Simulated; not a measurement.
# Yb2H8N4, a composed functional: a self-consistent calculation at fixed positions

Program: an electronic-structure code (development build), plane waves with its own PAW datasets. The cell is a crystal's, with a point defect. It was generated, and needn't be a real material.

## Input

Lengths are in Å, energies in eV and positions fractional. Keys for the starting density, mixing and convergence are left out.

```yaml
crystal:
  lattice:
    - [-0.020914, 5.157791, 0.00953]
    - [5.16306, -0.020914, -0.009705]
    - [2.580797, 2.558889, -5.184472]
  atoms:
    - { symbol: Yb, position: [0.998242, 0.992119, 0.004288] }
    - { symbol: Yb, position: [0.746481, 0.256988, 0.498325] }
    - { symbol: H, position: [0.239381, 0.254814, 0.49259] }
    - { symbol: "N", position: [0.992695, 0.503896, 0.996155] }
    - { symbol: "N", position: [0.488115, 0.9909, 0.008911] }
    - { symbol: "N", position: [0.773992, 0.777314, 0.491077] }
    - { symbol: "N", position: [0.300923, 0.468421, 0.39011] }
    - { symbol: H, position: [0.2103, 0.560011, 0.883473] }
    - { symbol: H, position: [0.296059, 0.140528, 0.395064] }
    - { symbol: H, position: [0.891413, 0.581724, 0.882061] }
    - { symbol: H, position: [0.452212, 0.106496, 0.108755] }
    - { symbol: H, position: [0.526188, 0.669581, 0.634156] }
    - { symbol: H, position: [0.43285, 0.770856, 0.14045] }
    - { symbol: H, position: [0.867122, 0.692012, 0.622747] }
kpoints:
  mp_grid: { grid: [4, 4, 4], shift: [0.0, 0.5, 0.5] }
magnetization:
  spin_polarized: false
scf:
  occupations: { method: gaussian, width: 0.1404 }
  lower_state_search: standard
hamiltonian:
  pseudopotentials: { kind: paw }
  xc: { exchange: r2scan, correlation: pbe }
basis:
  ecutwfc: 500
```

## Result

- Free energy: -29277.8607 eV per cell, -2091.2758 eV per atom (its zero depends on the PAW datasets)
- Energy extrapolated to zero smearing: -29277.8103 eV per cell
- Valence electrons: 76
- k-points at the start of the run: 32
- Spin: not polarised

Electrons near each atom are the smooth valence density's integral over a sphere (radii in Å: Yb 1.40, H 0.66, N 1.02). The spheres may overlap, only waves up to 11 Å⁻¹ are summed, and the values aren't ionic charges.

| Atom | Electrons |
|---|---|
| Yb 1 | 21.93 |
| Yb 2 | 21.91 |
| H 3 | 1.11 |
| N 4 | 5.29 |
| N 5 | 5.29 |
| N 6 | 5.08 |
| N 7 | 4.89 |
| H 8 | 0.98 |
| H 9 | 0.61 |
| H 10 | 0.99 |
| H 11 | 1.00 |
| H 12 | 0.73 |
| H 13 | 0.93 |
| H 14 | 0.89 |

Long-wave Fourier components of the smooth valence density, as its integral over the cell times exp(-iG·r), in electrons:

| h k l | d, Å | Re | Im |
|---|---|---|---|
| 0 0 1 | 5.184 | 0.78 | -3.66 |
| 0 1 1 | 4.629 | 20.9 | 18.2 |
| 1 0 0 | 4.625 | 17.6 | 18.5 |
| 0 1 0 | 4.615 | 14.6 | -14.2 |
| 1 0 1 | 4.611 | 17.1 | -18.5 |
| 1 -1 0 | 3.664 | -1.72 | 0.64 |
| 1 1 1 | 3.634 | -1.96 | -3.39 |
| 1 -1 -1 | 2.999 | 17.1 | -0.70 |
| 1 -1 1 | 2.985 | 20.4 | -3.19 |
| 1 1 2 | 2.976 | 17.3 | 1.28 |
| 1 1 0 | 2.976 | 20.4 | 4.24 |
| 0 1 2 | 2.877 | 17.3 | -17.7 |
| 1 0 -1 | 2.876 | 19.2 | -18.1 |
| 0 1 -1 | 2.867 | 19.9 | 15.0 |

This state isn't known to be the ground state.
